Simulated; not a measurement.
# Hf4N4Se2, a composed functional: a self-consistent calculation at fixed positions

Program: an electronic-structure code (development build), plane waves with its own PAW datasets. The cell is a known structure type with other elements put in, at an estimated volume. It was generated, and needn't be a real material.

## Input

Lengths are in Å, energies in eV and positions fractional. Keys for the starting density, mixing and convergence are left out.

```yaml
crystal:
  lattice:
    - [3.804263, 0.0, 0.0]
    - [-1.902132, 3.294591, 0.0]
    - [0.0, 0.0, 13.504028]
  atoms:
    - { symbol: Hf, position: [0.3333, 0.6667, 0.8975] }
    - { symbol: Hf, position: [0.6666, 0.3333, 0.3975] }
    - { symbol: Hf, position: [0.3333, 0.6667, 0.6025] }
    - { symbol: Hf, position: [0.6667, 0.3334, 0.1025] }
    - { symbol: "N", position: [0.3333, 0.6667, 0.0809] }
    - { symbol: "N", position: [0.6666, 0.3333, 0.5809] }
    - { symbol: "N", position: [0.3333, 0.6667, 0.4191] }
    - { symbol: "N", position: [0.6667, 0.3334, 0.9191] }
    - { symbol: Se, position: [0.0, 0.0, 0.25] }
    - { symbol: Se, position: [0.0, 0.0, 0.75] }
kpoints:
  mp_grid: { grid: [6, 6, 2], shift: [0.0, 0.0, 0.0] }
magnetization:
  spin_polarized: false
scf:
  occupations: { method: fermi_dirac }
  lower_state_search: "off"
hamiltonian:
  pseudopotentials: { kind: paw }
  xc: { exchange: r2scan, correlation: pbesol }
basis:
  ecutwfc: 500
```

## Result

- Free energy: -75509.3988 eV per cell, -7550.9399 eV per atom (its zero depends on the PAW datasets)
- Energy extrapolated to zero smearing: -75509.3986 eV per cell
- Valence electrons: 156
- k-points at the start of the run: 26
- Spin: not polarised

Electrons near each atom are the smooth valence density's integral over a sphere (radii in Å: Hf 1.40, N 1.02, Se 1.40). The spheres may overlap, only waves up to 11 Å⁻¹ are summed, and the values aren't ionic charges.

| Atom | Electrons |
|---|---|
| Hf 1 | 23.81 |
| Hf 2 | 23.81 |
| Hf 3 | 23.81 |
| Hf 4 | 23.81 |
| N 5 | 4.93 |
| N 6 | 4.93 |
| N 7 | 4.93 |
| N 8 | 4.93 |
| Se 9 | 15.23 |
| Se 10 | 15.23 |

Long-wave Fourier components of the smooth valence density, as its integral over the cell times exp(-iG·r), in electrons:

| h k l | d, Å | Re | Im |
|---|---|---|---|
| 0 0 2 | 6.752 | 6.67 | 0.00 |
| 0 0 4 | 3.376 | -45.9 | 0.00 |
| 1 0 0 | 3.295 | -21.2 | -0.01 |
| 0 1 0 | 3.295 | -21.2 | 0.01 |
| 1 -1 0 | 3.295 | -21.2 | -0.01 |
| 0 1 1 | 3.201 | -31.1 | 0.01 |
| 0 1 -1 | 3.201 | 31.1 | 0.00 |
| 1 0 1 | 3.201 | 31.1 | 0.01 |
| 1 0 -1 | 3.201 | -31.1 | 0.00 |
| 1 -1 1 | 3.201 | -31.1 | -0.01 |
| 1 -1 -1 | 3.201 | 31.1 | 0.01 |
| 1 0 2 | 2.961 | -35.1 | -0.01 |
| 1 0 -2 | 2.961 | -35.1 | 0.01 |
| 0 1 2 | 2.961 | -35.1 | 0.01 |

This state isn't known to be the ground state.
